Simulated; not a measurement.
# SrBi2O6, a composed functional: a self-consistent calculation at fixed positions

Program: an electronic-structure code (development build), plane waves with its own PAW datasets. The cell is a slab in vacuum. It was generated, and needn't be a real material.

## Input

Lengths are in Å, energies in eV and positions fractional. Keys for the starting density, mixing and convergence are left out.

```yaml
crystal:
  lattice:
    - [5.434442, 0.0, 0.0]
    - [2.970926, -4.874257, 0.0]
    - [0.0, 0.0, 21.22906746]
  atoms:
    - { symbol: Sr, position: [0.029258, 0.982911, 0.45907806] }
    - { symbol: Bi, position: [0.367158, 0.259901, 0.59960559] }
    - { symbol: Bi, position: [0.604388, 0.63261, 0.59093124] }
    - { symbol: O, position: [0.408049, 0.567574, 0.53342023] }
    - { symbol: O, position: [0.634941, 0.960657, 0.53790726] }
    - { symbol: O, position: [0.965802, 0.380266, 0.53326679] }
    - { symbol: O, position: [0.409429, 0.994314, 0.40039441] }
    - { symbol: O, position: [0.611791, 0.36525, 0.40370642] }
    - { symbol: O, position: [0.036441, 0.586533, 0.40416753] }
kpoints:
  mp_grid: { grid: [4, 4, 1], shift: [0.5, 0.5, 0.0] }
magnetization:
  spin_polarized: false
scf:
  occupations: { method: fermi_dirac, width: 0.0741 }
  lower_state_search: "off"
hamiltonian:
  pseudopotentials: { kind: paw }
  xc: { exchange: { rpw86: 0.13, rpbe: 0.87 }, correlation: lyp }
efield:
  axis: 3
  dipole_correction: true
basis:
  ecutwfc: 420
```

## Result

- Free energy: -31773.0277 eV per cell, -3530.3364 eV per atom (its zero depends on the PAW datasets)
- Energy extrapolated to zero smearing: -31772.8851 eV per cell
- Valence electrons: 76
- k-points at the start of the run: 8
- Spin: not polarised

Electrons near each atom are the smooth valence density's integral over a sphere (radii in Å: Sr 1.40, Bi 1.40, O 0.95). The spheres may overlap, only waves up to 11 Å⁻¹ are summed, and the values aren't ionic charges.

| Atom | Electrons |
|---|---|
| Sr 1 | 8.01 |
| Bi 2 | 12.85 |
| Bi 3 | 13.44 |
| O 4 | 5.80 |
| O 5 | 5.60 |
| O 6 | 5.54 |
| O 7 | 5.17 |
| O 8 | 5.16 |
| O 9 | 5.14 |

Long-wave Fourier components of the smooth valence density, as its integral over the cell times exp(-iG·r), in electrons:

| h k l | d, Å | Re | Im |
|---|---|---|---|
| 0 0 1 | 21.229 | -65.9 | 7.53 |
| 0 0 2 | 10.614 | 40.2 | -12.3 |
| 0 0 3 | 7.076 | -9.35 | 13.4 |
| 0 0 4 | 5.307 | -15.2 | -11.8 |
| 0 1 0 | 4.874 | -7.86 | -3.36 |
| 1 1 0 | 4.850 | -5.22 | -2.82 |
| 0 1 1 | 4.751 | 7.84 | -2.95 |
| 0 1 -1 | 4.751 | 4.61 | 7.69 |
| 1 1 1 | 4.728 | 5.47 | -1.90 |
| 1 1 -1 | 4.728 | 1.38 | 7.30 |
| 1 0 0 | 4.640 | -15.6 | -1.02 |
| 1 0 1 | 4.533 | 12.0 | -8.85 |
| 1 0 -1 | 4.533 | 12.3 | 9.70 |
| 0 1 2 | 4.430 | -4.32 | 9.14 |

This state isn't known to be the ground state.
